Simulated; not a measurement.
# Ba2MnTiO6, PBE: a self-consistent calculation at fixed positions

Program: an electronic-structure code (development build), plane waves with its own PAW datasets. The cell is a known structure type with other elements put in, then strained and with its atoms displaced. It was generated, and needn't be a real material.

## Input

Lengths are in Å, energies in eV and positions fractional. Keys for the starting density, mixing and convergence are left out.

```yaml
crystal:
  lattice:
    - [-0.010098, 4.125018, 4.18024]
    - [4.272672, 0.0206, 4.149541]
    - [4.311069, 4.132717, -0.017797]
  atoms:
    - { symbol: Ba, position: [0.225198, 0.305822, 0.2179] }
    - { symbol: Ba, position: [0.756972, 0.7566, 0.749143] }
    - { symbol: Mn, position: [0.496523, 0.46281, 0.499601] }
    - { symbol: Ti, position: [0.995052, 0.036579, 0.983987] }
    - { symbol: O, position: [0.767534, 0.250602, 0.225514] }
    - { symbol: O, position: [0.284828, 0.730479, 0.241328] }
    - { symbol: O, position: [0.235483, 0.720196, 0.781237] }
    - { symbol: O, position: [0.737943, 0.276675, 0.742687] }
    - { symbol: O, position: [0.260225, 0.262666, 0.747008] }
    - { symbol: O, position: [0.753167, 0.747567, 0.220035] }
kpoints:
  mp_grid: { grid: [4, 4, 4], shift: [0.0, 0.0, 0.5] }
magnetization:
  spin_polarized: false
scf:
  occupations: { method: fermi_dirac }
  lower_state_search: "off"
hamiltonian:
  pseudopotentials: { kind: paw }
  xc: pbe
basis:
  ecutwfc: 420
```

## Result

- Free energy: -21710.1409 eV per cell, -2171.0141 eV per atom (its zero depends on the PAW datasets)
- Energy extrapolated to zero smearing: -21709.9821 eV per cell
- Valence electrons: 83
- k-points at the start of the run: 32
- Spin: not polarised

Electrons near each atom are the smooth valence density's integral over a sphere (radii in Å: Ba 1.40, Mn 1.40, Ti 1.40, O 0.95). The spheres may overlap, only waves up to 11 Å⁻¹ are summed, and the values aren't ionic charges.

| Atom | Electrons |
|---|---|
| Ba 1 | 7.41 |
| Ba 2 | 7.36 |
| Mn 3 | 14.83 |
| Ti 4 | 11.04 |
| O 5 | 5.61 |
| O 6 | 5.56 |
| O 7 | 5.54 |
| O 8 | 5.58 |
| O 9 | 5.65 |
| O 10 | 5.52 |

Long-wave Fourier components of the smooth valence density, as its integral over the cell times exp(-iG·r), in electrons:

| h k l | d, Å | Re | Im |
|---|---|---|---|
| 0 0 1 | 4.867 | 0.90 | 1.05 |
| 1 0 0 | 4.856 | -2.66 | 0.21 |
| 1 1 1 | 4.841 | -5.25 | -3.99 |
| 0 1 0 | 4.809 | -8.11 | -4.57 |
| 0 1 1 | 4.297 | 19.7 | 3.02 |
| 1 1 0 | 4.174 | 19.6 | 3.48 |
| 1 0 1 | 4.119 | 20.5 | 0.32 |
| 1 0 -1 | 3.011 | 15.5 | -0.46 |
| 1 1 2 | 2.983 | 14.4 | 3.85 |
| 1 2 1 | 2.977 | 13.4 | -0.95 |
| 1 -1 0 | 2.963 | 14.5 | 2.59 |
| 2 1 1 | 2.936 | 14.6 | 4.06 |
| 0 1 -1 | 2.927 | 13.5 | 0.94 |
| 0 1 2 | 2.586 | -2.07 | -2.08 |

This state isn't known to be the ground state.
